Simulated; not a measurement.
# Li2Hg2, PBE: a self-consistent calculation at fixed positions

Program: an electronic-structure code (development build), plane waves with its own PAW datasets. The cell is a crystal's, with a point defect. It was generated, and needn't be a real material.

## Input

Lengths are in Å, energies in eV and positions fractional. Keys for the starting density, mixing and convergence are left out.

```yaml
crystal:
  lattice:
    - [6.430539, -0.37659, -0.058055]
    - [-0.188295, 3.088767, 0.161033]
    - [-0.029027, 0.161033, 3.248047]
  atoms:
    - { symbol: Li, position: [0.208448, 0.532703, 0.510416] }
    - { symbol: Hg, position: [0.786945, 0.51795, 0.422531] }
    - { symbol: Hg, position: [0.99711, 0.995206, 0.093066] }
    - { symbol: Li, position: [0.499941, 0.958792, 0.963815] }
kpoints:
  mp_grid: { grid: [3, 6, 6], shift: [0.0, 0.5, 0.0] }
magnetization:
  spin_polarized: false
scf:
  occupations: { method: fermi_dirac }
  lower_state_search: "off"
hamiltonian:
  pseudopotentials: { kind: paw }
  xc: pbe
basis:
  ecutwfc: 420
```

## Result

- Free energy: -28032.0735 eV per cell, -7008.0184 eV per atom (its zero depends on the PAW datasets)
- Energy extrapolated to zero smearing: -28032.0500 eV per cell
- Valence electrons: 46
- k-points at the start of the run: 54
- Spin: not polarised

Electrons near each atom are the smooth valence density's integral over a sphere (radii in Å: Li 1.40, Hg 1.40). The spheres may overlap, only waves up to 11 Å⁻¹ are summed, and the values aren't ionic charges.

| Atom | Electrons |
|---|---|
| Li 1 | 3.09 |
| Hg 2 | 19.38 |
| Hg 3 | 19.45 |
| Li 4 | 2.67 |

Long-wave Fourier components of the smooth valence density, as its integral over the cell times exp(-iG·r), in electrons:

| h k l | d, Å | Re | Im |
|---|---|---|---|
| 1 0 0 | 6.396 | 20.0 | 15.1 |
| 0 0 1 | 3.235 | -0.73 | -13.0 |
| 2 0 0 | 3.198 | 1.62 | 5.25 |
| 0 1 0 | 3.061 | 0.03 | 2.65 |
| 1 -1 0 | 2.897 | 8.14 | -10.1 |
| 1 0 -1 | 2.897 | -0.35 | -0.13 |
| 1 0 1 | 2.877 | 11.1 | -16.8 |
| 1 1 0 | 2.642 | 5.50 | -8.57 |
| 2 -1 0 | 2.354 | 21.5 | -2.63 |
| 0 1 1 | 2.344 | 20.2 | -1.24 |
| 2 0 -1 | 2.284 | 15.8 | -1.64 |
| 1 -1 -1 | 2.273 | 12.5 | 12.0 |
| 2 0 1 | 2.264 | 20.1 | -3.57 |
| 1 1 1 | 2.135 | 4.77 | 1.83 |

This state isn't known to be the ground state.
